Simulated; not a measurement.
# S4Nb2Sn2, PBE: a self-consistent calculation at fixed positions

Program: an electronic-structure code (development build), plane waves with its own PAW datasets. The cell is strained, with displaced atoms. It was generated, and needn't be a real material.

## Input

Lengths are in Å, energies in eV and positions fractional. Keys for the starting density, mixing and convergence are left out.

```yaml
crystal:
  lattice:
    - [3.310609, -0.012873, 0.002891]
    - [-1.666453, 2.867172, -0.016417]
    - [0.015106, -0.090339, 17.219504]
  atoms:
    - { symbol: S, position: [0.896076, 0.958782, 0.142803] }
    - { symbol: S, position: [0.022983, 0.054925, 0.664829] }
    - { symbol: S, position: [0.056525, 0.00649, 0.344477] }
    - { symbol: S, position: [0.059018, 0.995654, 0.847258] }
    - { symbol: Nb, position: [0.34432, 0.675749, 0.260622] }
    - { symbol: Nb, position: [0.597536, 0.265857, 0.740204] }
    - { symbol: Sn, position: [0.995406, 0.987671, 0.001333] }
    - { symbol: Sn, position: [0.147918, 0.166564, 0.504386] }
kpoints:
  mp_grid: { grid: [6, 6, 1], shift: [0.5, 0.0, 0.5] }
magnetization:
  spin_polarized: false
scf:
  occupations: { method: fermi_dirac }
  lower_state_search: "off"
hamiltonian:
  pseudopotentials: { kind: paw }
  xc: pbe
basis:
  ecutwfc: 420
```

## Result

- Free energy: -24764.8661 eV per cell, -3095.6083 eV per atom (its zero depends on the PAW datasets)
- Energy extrapolated to zero smearing: -24764.8184 eV per cell
- Valence electrons: 78
- k-points at the start of the run: 18
- Spin: not polarised

Electrons near each atom are the smooth valence density's integral over a sphere (radii in Å: S 1.32, Nb 1.40, Sn 1.40). The spheres may overlap, only waves up to 11 Å⁻¹ are summed, and the values aren't ionic charges.

| Atom | Electrons |
|---|---|
| S 1 | 5.33 |
| S 2 | 5.90 |
| S 3 | 5.64 |
| S 4 | 5.36 |
| Nb 5 | 11.43 |
| Nb 6 | 11.82 |
| Sn 7 | 12.20 |
| Sn 8 | 12.12 |

Long-wave Fourier components of the smooth valence density, as the integral over the cell of the density times exp(-iG·r), in electrons:

| h k l | d, Å | Re | Im |
|---|---|---|---|
| 0 0 1 | 17.219 | -0.86 | 0.67 |
| 0 0 2 | 8.609 | -5.47 | -0.72 |
| 0 0 3 | 5.740 | 4.54 | -1.06 |
| 0 0 4 | 4.305 | 26.6 | -1.95 |
| 0 0 5 | 3.444 | -7.43 | 1.25 |
| 1 -1 0 | 2.875 | 18.3 | 0.19 |
| 0 0 6 | 2.870 | 12.1 | -1.60 |
| 0 1 0 | 2.861 | 17.5 | -7.07 |
| 1 0 0 | 2.856 | 12.3 | -8.21 |
| 1 -1 1 | 2.839 | 12.1 | -0.73 |
| 1 -1 -1 | 2.833 | -10.8 | -1.47 |
| 0 1 -1 | 2.827 | -8.81 | 5.72 |
| 1 0 -1 | 2.819 | 10.8 | 8.55 |
| 0 1 1 | 2.817 | 17.4 | 10.4 |

This state isn't known to be the ground state.
